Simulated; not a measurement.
# Pr2Ag2, PBE +U: a self-consistent calculation at fixed positions

Program: an electronic-structure code (development build), plane waves with its own PAW datasets. The cell matches entry 1509512 of the Crystallography Open Database, at 0.985 times its volume per atom.

## Input

Lengths are in Å, energies in eV and positions fractional. Keys for the starting density, mixing and convergence are left out.

```yaml
crystal:
  lattice:
    - [3.71632079, 3.71632079, 0.0]
    - [0.0, 3.71632079, 3.71632079]
    - [3.71632079, 0.0, 3.71632079]
  atoms:
    - { symbol: Pr, position: [0.25, 0.25, 0.25] }
    - { symbol: Pr, position: [0.75, 0.75, 0.75] }
    - { symbol: Ag, position: [0.0, 0.0, 0.0] }
    - { symbol: Ag, position: [0.5, 0.5, 0.5] }
kpoints:
  mp_grid: { grid: [4, 4, 4], shift: [0.0, 0.0, 0.0] }
magnetization:
  spin_polarized: true
scf:
  occupations: { method: fermi_dirac }
hamiltonian:
  pseudopotentials: { kind: paw }
  xc: pbe
  hubbard:
    projectors: all-electron-ortho-atomic
    sites: [{ species: Pr, l: f, u_eff: 4.02 }]
basis:
  ecutwfc: 420
```

## Result

- Free energy: -29050.0794 eV per cell, -7262.5198 eV per atom (its zero depends on the PAW datasets)
- Energy extrapolated to zero smearing: -29050.0209 eV per cell
- Valence electrons: 64
- k-points at the start of the run: 36 (the crystal's symmetry wasn't imposed)
- Spin: collinear
- Total spin moment of the cell: about 4.6 μB

Electrons near each atom are the smooth valence density's integral over a sphere (radii in Å: Pr 1.40, Ag 1.40). The spheres may overlap, only waves up to 11 Å⁻¹ are summed, and the values aren't ionic charges. The spin moments are the program's own, from other spheres that don't overlap.

| Atom | Electrons | Spin moment, μB |
|---|---|---|
| Pr 1 | 10.37 | 2.12 |
| Pr 2 | 10.37 | 2.12 |
| Ag 3 | 18.12 | 0.02 |
| Ag 4 | 18.12 | 0.02 |

Long-wave Fourier components of the smooth valence density, as its integral over the cell times exp(-iG·r), in electrons:

| h k l | d, Å | Re | Im |
|---|---|---|---|
| 1 1 0 | 3.716 | 14.5 | 0.00 |
| 0 1 1 | 3.716 | 14.5 | 0.00 |
| 1 0 1 | 3.716 | 14.5 | 0.00 |
| 0 1 -1 | 2.628 | 31.6 | 0.00 |
| 1 0 -1 | 2.628 | 31.6 | 0.00 |
| 1 2 1 | 2.628 | 31.6 | 0.00 |
| 1 -1 0 | 2.628 | 31.6 | 0.00 |
| 2 1 1 | 2.628 | 31.6 | 0.00 |
| 1 1 2 | 2.628 | 31.6 | 0.00 |
| 1 2 0 | 2.241 | 0.00 | -0.02 |
| 1 1 -1 | 2.241 | 0.00 | 0.02 |
| 2 1 0 | 2.241 | 0.00 | -0.02 |
| 2 2 1 | 2.241 | 0.00 | 0.02 |
| 1 -1 1 | 2.241 | 0.00 | -0.02 |

This state isn't known to be the ground state. An open f shell has many self-consistent states, and a run often ends in a higher one.
